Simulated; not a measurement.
# PtRb2Cl6, revPBE: a self-consistent calculation at fixed positions

Program: an electronic-structure code (development build), plane waves with its own PAW datasets. The cell is strained, with displaced atoms. It was generated, and needn't be a real material.

## Input

Lengths are in Å, energies in eV and positions fractional. Keys for the starting density, mixing and convergence are left out.

```yaml
crystal:
  lattice:
    - [0.001284, 4.859617, 4.868917]
    - [4.85256, 0.011568, 4.858633]
    - [4.866957, 4.863729, -0.002828]
  atoms:
    - { symbol: Pt, position: [0.967123, 0.010269, 0.031092] }
    - { symbol: Rb, position: [0.252118, 0.250654, 0.258417] }
    - { symbol: Rb, position: [0.755838, 0.72429, 0.741089] }
    - { symbol: Cl, position: [0.775336, 0.2416, 0.26467] }
    - { symbol: Cl, position: [0.22269, 0.734933, 0.24065] }
    - { symbol: Cl, position: [0.21545, 0.775717, 0.793173] }
    - { symbol: Cl, position: [0.757536, 0.221057, 0.780584] }
    - { symbol: Cl, position: [0.247159, 0.217303, 0.763219] }
    - { symbol: Cl, position: [0.784555, 0.7412, 0.247981] }
kpoints:
  mp_grid: { grid: [3, 3, 3], shift: [0.0, 0.0, 0.0] }
magnetization:
  spin_polarized: false
scf:
  occupations: { method: tetrahedron }
  lower_state_search: "off"
hamiltonian:
  pseudopotentials: { kind: paw }
  xc: revpbe
basis:
  ecutwfc: 420
```

## Result

- Free energy: -25580.0336 eV per cell, -2842.2260 eV per atom (its zero depends on the PAW datasets)
- Valence electrons: 78
- k-points at the start of the run: 14
- Spin: not polarised

Electrons near each atom are the smooth valence density's integral over a sphere (radii in Å: Pt 1.40, Rb 1.40, Cl 1.28). The spheres may overlap, only waves up to 11 Å⁻¹ are summed, and the values aren't ionic charges.

| Atom | Electrons |
|---|---|
| Pt 1 | 17.40 |
| Rb 2 | 7.47 |
| Rb 3 | 7.47 |
| Cl 4 | 6.30 |
| Cl 5 | 6.31 |
| Cl 6 | 6.29 |
| Cl 7 | 6.33 |
| Cl 8 | 6.24 |
| Cl 9 | 6.35 |

Long-wave Fourier components of the smooth valence density, as its integral over the cell times exp(-iG·r), in electrons:

| h k l | d, Å | Re | Im |
|---|---|---|---|
| 0 0 1 | 5.620 | 17.2 | -3.22 |
| 1 1 1 | 5.616 | 20.9 | -0.48 |
| 1 0 0 | 5.614 | 19.8 | 3.05 |
| 0 1 0 | 5.598 | 16.6 | -0.95 |
| 1 1 0 | 4.865 | 12.2 | 2.91 |
| 0 1 1 | 4.859 | 12.5 | -0.47 |
| 1 0 1 | 4.856 | 12.4 | -2.56 |
| 1 0 -1 | 3.443 | 12.8 | 4.36 |
| 1 1 2 | 3.440 | 13.7 | -0.09 |
| 2 1 1 | 3.440 | 13.6 | -0.01 |
| 0 1 -1 | 3.434 | 13.5 | 0.30 |
| 1 2 1 | 3.433 | 13.1 | 3.16 |
| 1 -1 0 | 3.429 | 13.0 | 0.33 |
| 2 1 0 | 2.936 | 11.2 | 4.11 |

This state isn't known to be the ground state.
